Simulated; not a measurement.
# Bi2KCsF12, a composed functional: a self-consistent calculation at fixed positions

Program: an electronic-structure code (development build), plane waves with its own PAW datasets. The cell is a crystal's, with a point defect. It was generated, and needn't be a real material.

## Input

Lengths are in Å, energies in eV and positions fractional. Keys for the starting density, mixing and convergence are left out.

```yaml
crystal:
  lattice:
    - [5.245957, -0.040768, 0.106903]
    - [-0.040768, 5.300893, 0.059738]
    - [0.205129, 0.114627, 10.173466]
  atoms:
    - { symbol: Bi, position: [0.002129, 0.99807, 0.250227] }
    - { symbol: Bi, position: [0.008575, 0.000159, 0.747978] }
    - { symbol: K, position: [0.498881, 0.501044, 0.994408] }
    - { symbol: Cs, position: [0.501998, 0.498194, 0.498112] }
    - { symbol: F, position: [0.290466, 0.719587, 0.248782] }
    - { symbol: F, position: [0.699985, 0.713441, 0.749087] }
    - { symbol: F, position: [0.706245, 0.289372, 0.247038] }
    - { symbol: F, position: [0.28986, 0.298175, 0.752147] }
    - { symbol: F, position: [0.283811, 0.128415, 0.1103] }
    - { symbol: F, position: [0.127151, 0.722861, 0.890615] }
    - { symbol: F, position: [0.722022, 0.870081, 0.108778] }
    - { symbol: F, position: [0.864712, 0.281446, 0.890609] }
    - { symbol: F, position: [0.712916, 0.129354, 0.609097] }
    - { symbol: F, position: [0.865974, 0.718476, 0.38861] }
    - { symbol: F, position: [0.277642, 0.872808, 0.607762] }
    - { symbol: F, position: [0.12578, 0.276013, 0.391719] }
kpoints:
  mp_grid: { grid: [4, 4, 2], shift: [0.5, 0.5, 0.5] }
magnetization:
  spin_polarized: false
scf:
  occupations: { method: fermi_dirac }
  lower_state_search: "off"
hamiltonian:
  pseudopotentials: { kind: paw }
  xc: { exchange: r2scan, correlation: pbe }
basis:
  ecutwfc: 500
```

## Result

- Free energy: -41762.4197 eV per cell, -2610.1512 eV per atom (its zero depends on the PAW datasets)
- Energy extrapolated to zero smearing: -41762.4189 eV per cell
- Valence electrons: 132
- k-points at the start of the run: 16
- Spin: not polarised

Electrons near each atom are the smooth valence density's integral over a sphere (radii in Å: Bi 1.40, K 1.40, Cs 1.40, F 0.96). The spheres may overlap, only waves up to 11 Å⁻¹ are summed, and the values aren't ionic charges.

| Atom | Electrons |
|---|---|
| Bi 1 | 12.55 |
| Bi 2 | 12.50 |
| K 3 | 7.85 |
| Cs 4 | 6.77 |
| F 5 | 6.67 |
| F 6 | 6.64 |
| F 7 | 6.64 |
| F 8 | 6.66 |
| F 9 | 6.68 |
| F 10 | 6.66 |
| F 11 | 6.65 |
| F 12 | 6.64 |
| F 13 | 6.65 |
| F 14 | 6.69 |
| F 15 | 6.68 |
| F 16 | 6.66 |

Long-wave Fourier components of the smooth valence density, as its integral over the cell times exp(-iG·r), in electrons:

| h k l | d, Å | Re | Im |
|---|---|---|---|
| 0 0 1 | 10.165 | 0.37 | 0.08 |
| 0 1 0 | 5.299 | 16.5 | 0.25 |
| 1 0 0 | 5.242 | 15.0 | -0.39 |
| 0 0 2 | 5.083 | -25.2 | 0.18 |
| 0 1 1 | 4.744 | -1.30 | -0.65 |
| 1 0 1 | 4.739 | -0.79 | -0.45 |
| 0 1 -1 | 4.655 | -1.74 | 0.96 |
| 1 0 -1 | 4.584 | -1.93 | 0.60 |
| 1 -1 0 | 3.757 | 24.0 | -1.17 |
| 1 0 2 | 3.726 | -20.1 | 20.9 |
| 0 1 2 | 3.711 | -20.3 | -21.8 |
| 1 1 0 | 3.697 | 24.1 | -0.72 |
| 0 1 -2 | 3.627 | -19.9 | 20.8 |
| 1 0 -2 | 3.577 | -19.1 | -19.3 |

This state isn't known to be the ground state.
